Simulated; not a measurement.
# Sc, PBE: a self-consistent calculation at fixed positions

Program: an electronic-structure code (development build), plane waves with its own PAW datasets. The system is an isolated atom, molecule or cluster in a periodic box.

## Input

Lengths are in Å, energies in eV and positions fractional. Keys for the starting density, mixing and convergence are left out.

```yaml
crystal:
  lattice:
    - [9.267901, 0.0, 0.0]
    - [0.0, 9.652318, 0.0]
    - [0.0, 0.0, 9.854438]
  atoms:
    - { symbol: Sc, position: [0.5, 0.5, 0.5], spin: 1.0 }
kpoints:
  mp_grid: { grid: [1, 1, 1], shift: [0.0, 0.0, 0.0] }
magnetization:
  spin_polarized: true
scf:
  occupations: { method: fermi_dirac }
hamiltonian:
  pseudopotentials: { kind: paw }
  xc: pbe
basis:
  ecutwfc: 420
```

## Result

- Free energy: -2131.7542 eV per cell, -2131.7542 eV per atom (its zero depends on the PAW datasets)
- Energy extrapolated to zero smearing: -2131.6681 eV per cell
- Valence electrons: 11
- k-points at the start of the run: 1
- Spin: collinear
- Total spin moment of the cell: about 1.1 μB

Electrons near each atom are the smooth valence density's integral over a sphere (radii in Å: Sc 1.40). The spheres may overlap, only waves up to 11 Å⁻¹ are summed, and the values aren't ionic charges. The spin moments are the program's own, from other spheres that don't overlap.

| Atom | Electrons | Spin moment, μB |
|---|---|---|
| Sc 1 | 9.21 | 1.10 |

Long-wave Fourier components of the smooth valence density, as its integral over the cell times exp(-iG·r), in electrons:

| h k l | d, Å | Re | Im |
|---|---|---|---|
| 0 0 1 | 9.854 | -10.2 | 0.00 |
| 0 1 0 | 9.652 | -10.1 | 0.00 |
| 1 0 0 | 9.268 | -10.1 | 0.00 |
| 0 1 1 | 6.896 | 9.44 | 0.00 |
| 0 1 -1 | 6.896 | 9.44 | 0.00 |
| 1 0 1 | 6.751 | 9.38 | 0.00 |
| 1 0 -1 | 6.751 | 9.38 | 0.00 |
| 1 1 0 | 6.685 | 9.36 | 0.00 |
| 1 -1 0 | 6.685 | 9.36 | 0.00 |
| 1 1 1 | 5.532 | -8.80 | 0.00 |
| 1 1 -1 | 5.532 | -8.80 | 0.00 |
| 1 -1 1 | 5.532 | -8.80 | 0.00 |
| 1 -1 -1 | 5.532 | -8.80 | 0.00 |
| 0 0 2 | 4.927 | 8.43 | 0.00 |

This state isn't known to be the ground state.
